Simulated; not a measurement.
# Ga2C2Ca2In4P4, r2SCAN: a self-consistent calculation at fixed positions

Program: an electronic-structure code (development build), plane waves with its own PAW datasets. The cell is a stack of two films. It was generated, and needn't be a real material.

## Input

Lengths are in Å, energies in eV and positions fractional. Keys for the starting density, mixing and convergence are left out.

```yaml
crystal:
  lattice:
    - [3.716859, 0.029825, -0.058008]
    - [1.832598, -3.211512, -0.012036]
    - [-0.398683, -0.134663, 25.413671]
  atoms:
    - { symbol: Ga, position: [0.86365, 0.139641, 0.042281] }
    - { symbol: Ga, position: [0.199434, 0.47847, 0.124407] }
    - { symbol: C, position: [0.196678, 0.469649, 0.064028] }
    - { symbol: C, position: [0.49155, 0.790385, 0.151431] }
    - { symbol: Ca, position: [0.28219, 0.407581, 0.797542] }
    - { symbol: Ca, position: [0.330071, 0.378606, 0.398691] }
    - { symbol: In, position: [0.980719, 0.017939, 0.66157] }
    - { symbol: In, position: [0.624921, 0.720225, 0.271769] }
    - { symbol: In, position: [0.977222, 0.054611, 0.537917] }
    - { symbol: In, position: [0.622027, 0.71579, 0.934681] }
    - { symbol: P, position: [0.644511, 0.719267, 0.720197] }
    - { symbol: P, position: [0.976791, 0.050108, 0.325422] }
    - { symbol: P, position: [0.619603, 0.711143, 0.48511] }
    - { symbol: P, position: [0.958132, 0.060891, 0.882738] }
kpoints:
  mp_grid: { grid: [6, 6, 1], shift: [0.5, 0.5, 0.0] }
magnetization:
  spin_polarized: false
scf:
  occupations: { method: fermi_dirac }
  lower_state_search: "off"
hamiltonian:
  pseudopotentials: { kind: paw }
  xc: r2scan
basis:
  ecutwfc: 500
```

## Result

- Free energy: -37206.9793 eV per cell, -2657.6414 eV per atom (its zero depends on the PAW datasets)
- Energy extrapolated to zero smearing: -37206.9027 eV per cell
- Valence electrons: 126
- k-points at the start of the run: 18
- Spin: not polarised

Electrons near each atom are the smooth valence density's integral over a sphere (radii in Å: Ga 1.40, C 1.06, Ca 1.40, In 1.40, P 1.39). The spheres may overlap, only waves up to 11 Å⁻¹ are summed, and the values aren't ionic charges.

| Atom | Electrons |
|---|---|
| Ga 1 | 11.92 |
| Ga 2 | 13.15 |
| C 3 | 4.09 |
| C 4 | 3.30 |
| Ca 5 | 8.44 |
| Ca 6 | 8.47 |
| In 7 | 11.44 |
| In 8 | 11.47 |
| In 9 | 11.51 |
| In 10 | 11.54 |
| P 11 | 4.61 |
| P 12 | 4.73 |
| P 13 | 4.65 |
| P 14 | 4.65 |

Long-wave Fourier components of the smooth valence density, as its integral over the cell times exp(-iG·r), in electrons:

| h k l | d, Å | Re | Im |
|---|---|---|---|
| 0 0 1 | 25.403 | 8.88 | -4.05 |
| 0 0 2 | 12.702 | 7.31 | -7.78 |
| 0 0 3 | 8.468 | 5.10 | -5.82 |
| 0 0 4 | 6.351 | -2.88 | -8.53 |
| 0 0 5 | 5.081 | -21.9 | 0.52 |
| 0 0 6 | 4.234 | -3.93 | 3.97 |
| 0 0 7 | 3.629 | -5.41 | 20.1 |
| 1 0 0 | 3.242 | 9.19 | 1.97 |
| 1 0 -1 | 3.229 | -2.46 | -7.10 |
| 0 1 0 | 3.226 | 0.93 | 0.93 |
| 0 1 1 | 3.204 | -8.88 | 13.7 |
| 1 0 1 | 3.203 | -7.15 | 10.7 |
| 1 1 0 | 3.198 | 8.65 | 0.32 |
| 0 1 -1 | 3.196 | -16.4 | -9.84 |

This state isn't known to be the ground state.
